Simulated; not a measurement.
# Ir4Er2, PBE: a self-consistent calculation at fixed positions

Program: an electronic-structure code (development build), plane waves with its own PAW datasets. The cell matches entry 1524078 of the Crystallography Open Database, at 0.977 times its volume per atom.

## Input

Lengths are in Å, energies in eV and positions fractional. Keys for the starting density, mixing and convergence are left out.

```yaml
crystal:
  lattice:
    - [0.0, 3.714724, 3.714724]
    - [3.714724, 0.0, 3.714724]
    - [3.714724, 3.714724, 0.0]
  atoms:
    - { symbol: Ir, position: [0.625, 0.625, 0.625] }
    - { symbol: Ir, position: [0.125, 0.625, 0.625] }
    - { symbol: Ir, position: [0.625, 0.625, 0.125] }
    - { symbol: Ir, position: [0.625, 0.125, 0.625] }
    - { symbol: Er, position: [0.0, 0.0, 0.0] }
    - { symbol: Er, position: [0.25, 0.25, 0.25] }
kpoints:
  mp_grid: { grid: [4, 4, 4], shift: [0.0, 0.0, 0.0] }
magnetization:
  spin_polarized: false
scf:
  occupations: { method: fermi_dirac }
  lower_state_search: "off"
hamiltonian:
  pseudopotentials: { kind: paw }
  xc: pbe
basis:
  ecutwfc: 420
```

## Result

- Free energy: -71917.3265 eV per cell, -11986.2211 eV per atom (its zero depends on the PAW datasets)
- Energy extrapolated to zero smearing: -71916.7497 eV per cell
- Valence electrons: 112
- k-points at the start of the run: 8
- Spin: not polarised

Electrons near each atom are the smooth valence density's integral over a sphere (radii in Å: Ir 1.40, Er 1.40). The spheres may overlap, only waves up to 11 Å⁻¹ are summed, and the values aren't ionic charges.

| Atom | Electrons |
|---|---|
| Ir 1 | 16.25 |
| Ir 2 | 16.25 |
| Ir 3 | 16.25 |
| Ir 4 | 16.25 |
| Er 5 | 20.16 |
| Er 6 | 20.16 |

Long-wave Fourier components of the smooth valence density, as its integral over the cell times exp(-iG·r), in electrons:

| h k l | d, Å | Re | Im |
|---|---|---|---|
| 0 0 1 | 4.289 | -0.76 | 0.76 |
| 0 1 0 | 4.289 | -0.76 | 0.76 |
| 1 0 0 | 4.289 | -0.76 | 0.76 |
| 1 1 1 | 4.289 | -0.76 | -0.76 |
| 0 1 -1 | 2.627 | 26.3 | 0.00 |
| 1 0 -1 | 2.627 | 26.3 | 0.00 |
| 1 1 2 | 2.627 | 26.3 | 0.00 |
| 1 2 1 | 2.627 | 26.3 | 0.00 |
| 1 -1 0 | 2.627 | 26.3 | 0.00 |
| 2 1 1 | 2.627 | 26.3 | 0.00 |
| 0 1 2 | 2.240 | 21.3 | 21.3 |
| 0 2 1 | 2.240 | 21.3 | 21.3 |
| 1 0 2 | 2.240 | 21.3 | 21.3 |
| 1 1 -1 | 2.240 | 21.3 | -21.3 |

This state isn't known to be the ground state.
